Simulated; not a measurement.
# Li2Co2F8, a composed functional: a self-consistent calculation at fixed positions

Program: an electronic-structure code (development build), plane waves with its own PAW datasets. The cell is strained, with displaced atoms. It was generated, and needn't be a real material.

## Input

Lengths are in Å, energies in eV and positions fractional. Keys for the starting density, mixing and convergence are left out.

```yaml
crystal:
  lattice:
    - [5.397941, 0.145439, 0.07428]
    - [0.124454, 4.631515, -0.029804]
    - [-2.191333, -0.09329, 5.141652]
  atoms:
    - { symbol: Li, position: [0.508739, 0.49257, 0.997234] }
    - { symbol: Li, position: [0.492588, 0.996286, 0.491409] }
    - { symbol: Co, position: [0.99913, 0.008439, 0.99811] }
    - { symbol: Co, position: [0.006338, 0.488745, 0.507124] }
    - { symbol: F, position: [0.852651, 0.773012, 0.662076] }
    - { symbol: F, position: [0.154181, 0.286183, 0.828446] }
    - { symbol: F, position: [0.149753, 0.210367, 0.332622] }
    - { symbol: F, position: [0.847102, 0.707039, 0.165367] }
    - { symbol: F, position: [0.323931, 0.685439, 0.62428] }
    - { symbol: F, position: [0.680893, 0.182634, 0.886404] }
    - { symbol: F, position: [0.679898, 0.321084, 0.373067] }
    - { symbol: F, position: [0.327564, 0.817196, 0.134199] }
kpoints:
  mp_grid: { grid: [4, 4, 4], shift: [0.0, 0.0, 0.0] }
magnetization:
  spin_polarized: false
scf:
  occupations: { method: tetrahedron }
  lower_state_search: "off"
hamiltonian:
  pseudopotentials: { kind: paw }
  xc: { exchange: r2scan, correlation: pbesol }
basis:
  ecutwfc: 500
```

## Result

- Free energy: -17179.1883 eV per cell, -1431.5990 eV per atom (its zero depends on the PAW datasets)
- Valence electrons: 96
- k-points at the start of the run: 36
- Spin: not polarised

Electrons near each atom are the smooth valence density's integral over a sphere (radii in Å: Li 1.40, Co 1.39, F 0.96). The spheres may overlap, only waves up to 11 Å⁻¹ are summed, and the values aren't ionic charges.

| Atom | Electrons |
|---|---|
| Li 1 | 3.39 |
| Li 2 | 3.21 |
| Co 3 | 17.22 |
| Co 4 | 17.38 |
| F 5 | 6.74 |
| F 6 | 6.72 |
| F 7 | 6.75 |
| F 8 | 6.70 |
| F 9 | 6.75 |
| F 10 | 6.80 |
| F 11 | 6.75 |
| F 12 | 6.77 |

Long-wave Fourier components of the smooth valence density, as its integral over the cell times exp(-iG·r), in electrons:

| h k l | d, Å | Re | Im |
|---|---|---|---|
| 0 0 1 | 5.171 | -0.18 | 0.05 |
| 1 0 0 | 4.991 | 28.2 | -0.34 |
| 0 1 0 | 4.626 | -0.70 | -1.59 |
| 1 0 -1 | 4.555 | -0.90 | 0.23 |
| 0 1 -1 | 3.472 | 26.5 | 0.39 |
| 1 1 0 | 3.471 | 0.59 | -2.32 |
| 0 1 1 | 3.424 | 26.3 | -1.55 |
| 1 1 -1 | 3.335 | 35.0 | 1.29 |
| 1 -1 0 | 3.320 | -1.15 | 1.36 |
| 1 -1 -1 | 3.163 | 33.4 | -0.63 |
| 1 0 1 | 3.059 | 0.07 | 2.53 |
| 1 0 -2 | 2.762 | 18.1 | 2.22 |
| 2 0 -1 | 2.679 | -0.16 | -0.40 |
| 0 0 2 | 2.586 | 16.3 | -0.89 |

This state isn't known to be the ground state.
